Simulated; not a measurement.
# K2SiF6, PBE: a self-consistent calculation at fixed positions

Program: an electronic-structure code (development build), plane waves with its own PAW datasets. The cell is strained, with displaced atoms. It was generated, and needn't be a real material.

## Input

Lengths are in Å, energies in eV and positions fractional. Keys for the starting density, mixing and convergence are left out.

```yaml
crystal:
  lattice:
    - [-0.002215, 3.864439, 3.826248]
    - [4.051591, -0.13764, 3.961673]
    - [3.961213, 3.909487, -0.047262]
  atoms:
    - { symbol: K, position: [0.248533, 0.252002, 0.248522] }
    - { symbol: K, position: [0.752824, 0.746356, 0.751105] }
    - { symbol: Si, position: [0.003931, 0.002762, 0.993521] }
    - { symbol: F, position: [0.787295, 0.207657, 0.214143] }
    - { symbol: F, position: [0.207551, 0.795197, 0.209729] }
    - { symbol: F, position: [0.205773, 0.796611, 0.796285] }
    - { symbol: F, position: [0.79094, 0.210776, 0.789315] }
    - { symbol: F, position: [0.206326, 0.213199, 0.790043] }
    - { symbol: F, position: [0.78729, 0.79922, 0.211028] }
kpoints:
  mp_grid: { grid: [4, 4, 4], shift: [0.5, 0.5, 0.0] }
magnetization:
  spin_polarized: false
scf:
  occupations: { method: fermi_dirac }
  lower_state_search: "off"
hamiltonian:
  pseudopotentials: { kind: paw }
  xc: pbe
basis:
  ecutwfc: 420
```

## Result

- Free energy: -8572.6058 eV per cell, -952.5118 eV per atom (its zero depends on the PAW datasets)
- Energy extrapolated to zero smearing: -8572.6058 eV per cell
- Valence electrons: 64
- k-points at the start of the run: 32
- Spin: not polarised

Electrons near each atom are the smooth valence density's integral over a sphere (radii in Å: K 1.40, Si 1.40, F 0.96). The spheres may overlap, only waves up to 11 Å⁻¹ are summed, and the values aren't ionic charges.

| Atom | Electrons |
|---|---|
| K 1 | 7.84 |
| K 2 | 7.84 |
| Si 3 | 9.32 |
| F 4 | 6.81 |
| F 5 | 6.83 |
| F 6 | 6.86 |
| F 7 | 6.84 |
| F 8 | 6.85 |
| F 9 | 6.84 |

Long-wave Fourier components of the smooth valence density, as its integral over the cell times exp(-iG·r), in electrons:

| h k l | d, Å | Re | Im |
|---|---|---|---|
| 0 1 0 | 4.713 | 12.1 | -0.29 |
| 0 0 1 | 4.573 | 11.6 | -0.07 |
| 1 0 0 | 4.501 | 11.8 | 0.14 |
| 1 1 1 | 4.498 | 12.0 | -0.22 |
| 0 1 1 | 4.006 | 3.26 | -0.27 |
| 1 0 1 | 3.952 | 3.11 | 0.05 |
| 1 1 0 | 3.914 | 3.19 | 0.05 |
| 0 1 -1 | 2.847 | 2.48 | 0.74 |
| 1 -1 0 | 2.845 | 2.62 | -0.01 |
| 1 2 1 | 2.830 | 2.86 | 0.64 |
| 1 1 2 | 2.782 | 2.35 | 0.39 |
| 1 0 -1 | 2.770 | 2.22 | -0.80 |
| 2 1 1 | 2.719 | 2.19 | 0.01 |
| 0 2 1 | 2.448 | -0.95 | 0.12 |

This state isn't known to be the ground state.
